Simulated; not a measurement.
# Sb2TeSe2, PBE: a self-consistent calculation at fixed positions

Program: an electronic-structure code (development build), plane waves with its own PAW datasets. The cell matches entry 1008844 of the Crystallography Open Database, at 1.033 times its volume per atom. It carries a charge of +1 e.

## Input

Lengths are in Å, energies in eV and positions fractional. Keys for the starting density, mixing and convergence are left out.

```yaml
crystal:
  lattice:
    - [2.078489, 3.600042, 0.0]
    - [-2.078489, 3.600042, 0.0]
    - [0.0, -2.400028, 9.93921]
  atoms:
    - { symbol: Sb, position: [0.39, 0.39, 0.17], spin: 0.2 }
    - { symbol: Sb, position: [0.5988, 0.5988, 0.7964], spin: 0.2 }
    - { symbol: Te, position: [0.208, 0.208, 0.624], spin: 0.2 }
    - { symbol: Se, position: [0.779, 0.779, 0.337], spin: 0.2 }
    - { symbol: Se, position: [0.9951, 0.9951, 0.9853], spin: 0.2 }
kpoints:
  mp_grid: { grid: [5, 5, 2], shift: [0.5, 0.5, 0.0] }
magnetization:
  spin_polarized: true
scf:
  occupations: { method: fermi_dirac, width: 0.0377 }
hamiltonian:
  pseudopotentials: { kind: paw }
  xc: pbe
basis:
  ecutwfc: 420
total_charge: 1.0
```

## Result

- Free energy: -30896.2185 eV per cell, -6179.2437 eV per atom (its zero depends on the PAW datasets)
- Energy extrapolated to zero smearing: -30896.2089 eV per cell
- Valence electrons: 77
- k-points at the start of the run: 18
- Spin: collinear, with every site's spin moment under 0.01 μB

Electrons near each atom are the smooth valence density's integral over a sphere (radii in Å: Sb 1.40, Te 1.40, Se 1.40). The spheres may overlap, only waves up to 11 Å⁻¹ are summed, and the values aren't ionic charges.

| Atom | Electrons |
|---|---|
| Sb 1 | 12.71 |
| Sb 2 | 12.83 |
| Te 3 | 13.92 |
| Se 4 | 14.69 |
| Se 5 | 14.81 |

Long-wave Fourier components of the smooth valence density, as the integral over the cell of the density times exp(-iG·r), in electrons:

| h k l | d, Å | Re | Im |
|---|---|---|---|
| 0 0 1 | 9.939 | 7.39 | 0.03 |
| 0 0 2 | 4.970 | -8.94 | -1.58 |
| 0 1 0 | 3.574 | 1.13 | 1.28 |
| 1 0 0 | 3.574 | 1.13 | 1.28 |
| 1 1 -1 | 3.574 | 1.12 | -1.28 |
| 1 0 -1 | 3.499 | -3.30 | 0.04 |
| 1 1 0 | 3.499 | -3.32 | -0.04 |
| 0 1 -1 | 3.499 | -3.30 | 0.04 |
| 0 0 3 | 3.313 | 12.9 | 4.13 |
| 0 1 1 | 3.242 | 8.67 | 0.20 |
| 1 0 1 | 3.242 | 8.67 | 0.20 |
| 1 1 -2 | 3.242 | 8.68 | -0.20 |
| 0 1 -2 | 3.082 | 46.3 | -9.18 |
| 1 0 -2 | 3.082 | 46.3 | -9.18 |

This state isn't known to be the ground state.
